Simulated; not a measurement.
# Sr2RuO4, r2SCAN with spin-orbit coupling: a self-consistent calculation at fixed positions

Program: an electronic-structure code (development build), plane waves with its own PAW datasets. The cell matches entry 1008659 of the Crystallography Open Database, at 0.996 times its volume per atom.

## Input

Lengths are in Å, energies in eV and positions fractional. Keys for the starting density, mixing and convergence are left out.

```yaml
crystal:
  lattice:
    - [0.0, 3.867354, 0.0]
    - [3.867354, 0.0, 0.0]
    - [1.933677, 1.933677, -6.356869]
  atoms:
    - { symbol: Sr, position: [0.3525, 0.3525, 0.295] }
    - { symbol: Sr, position: [0.6475, 0.6475, 0.705] }
    - { symbol: Ru, position: [0.0, 0.0, 0.0], spin: 2, spin_axis: [0.27943, 0.27943, -0.91861] }
    - { symbol: O, position: [0.5, 0.0, 0.0] }
    - { symbol: O, position: [0.0, 0.5, 0.0] }
    - { symbol: O, position: [0.1624, 0.1624, 0.6752] }
    - { symbol: O, position: [0.8376, 0.8376, 0.3248] }
kpoints:
  mp_grid: { grid: [5, 5, 3], shift: [0.0, 0.0, 0.0] }
magnetization:
  noncollinear: true
  spin_orbit: true
scf:
  occupations: { method: fermi_dirac }
hamiltonian:
  pseudopotentials: { kind: paw_fr }
  xc: r2scan
basis:
  ecutwfc: 500
```

## Result

- Free energy: -15266.0498 eV per cell, -2180.8643 eV per atom (its zero depends on the PAW datasets)
- Energy extrapolated to zero smearing: -15266.0151 eV per cell
- Valence electrons: 60
- k-points at the start of the run: 24
- Spin: spinor wavefunctions
- Total spin moment of the cell: about (0.5, 0.5, -1.8) μB

Electrons near each atom are the smooth valence density's integral over a sphere (radii in Å: Sr 1.40, Ru 1.40, O 0.95). The spheres may overlap, only waves up to 11 Å⁻¹ are summed, and the values aren't ionic charges. The spin moments are the program's own, under a smooth weight round each atom that overlaps its neighbours', so an atom can show some of a neighbour's spin and they needn't add up to the total.

| Atom | Electrons | Spin moment (x, y, z), μB |
|---|---|---|
| Sr 1 | 8.08 | 0.00, 0.00, 0.00 |
| Sr 2 | 8.08 | 0.00, 0.00, 0.00 |
| Ru 3 | 15.87 | 0.34, 0.34, -1.13 |
| O 4 | 5.82 | 0.10, 0.10, -0.33 |
| O 5 | 5.82 | 0.10, 0.10, -0.33 |
| O 6 | 5.67 | 0.03, 0.03, -0.09 |
| O 7 | 5.67 | 0.03, 0.03, -0.09 |

Long-wave Fourier components of the smooth valence density, as its integral over the cell times exp(-iG·r), in electrons:

| h k l | d, Å | Re | Im |
|---|---|---|---|
| 0 0 1 | 6.357 | 15.6 | 0.00 |
| 0 1 0 | 3.700 | 9.44 | 0.00 |
| 0 1 1 | 3.700 | 9.44 | 0.00 |
| 1 0 0 | 3.700 | 9.44 | 0.00 |
| 1 0 1 | 3.700 | 9.44 | 0.00 |
| 0 0 2 | 3.178 | 5.23 | 0.00 |
| 0 1 2 | 2.857 | 8.40 | 0.00 |
| 0 1 -1 | 2.857 | 8.40 | 0.00 |
| 1 0 2 | 2.857 | 8.40 | 0.00 |
| 1 0 -1 | 2.857 | 8.40 | 0.00 |
| 1 1 1 | 2.735 | 17.1 | 0.00 |
| 1 -1 0 | 2.735 | 17.1 | 0.00 |
| 1 1 0 | 2.512 | -5.65 | 0.00 |
| 1 1 2 | 2.512 | -5.65 | 0.00 |

This state isn't known to be the ground state.
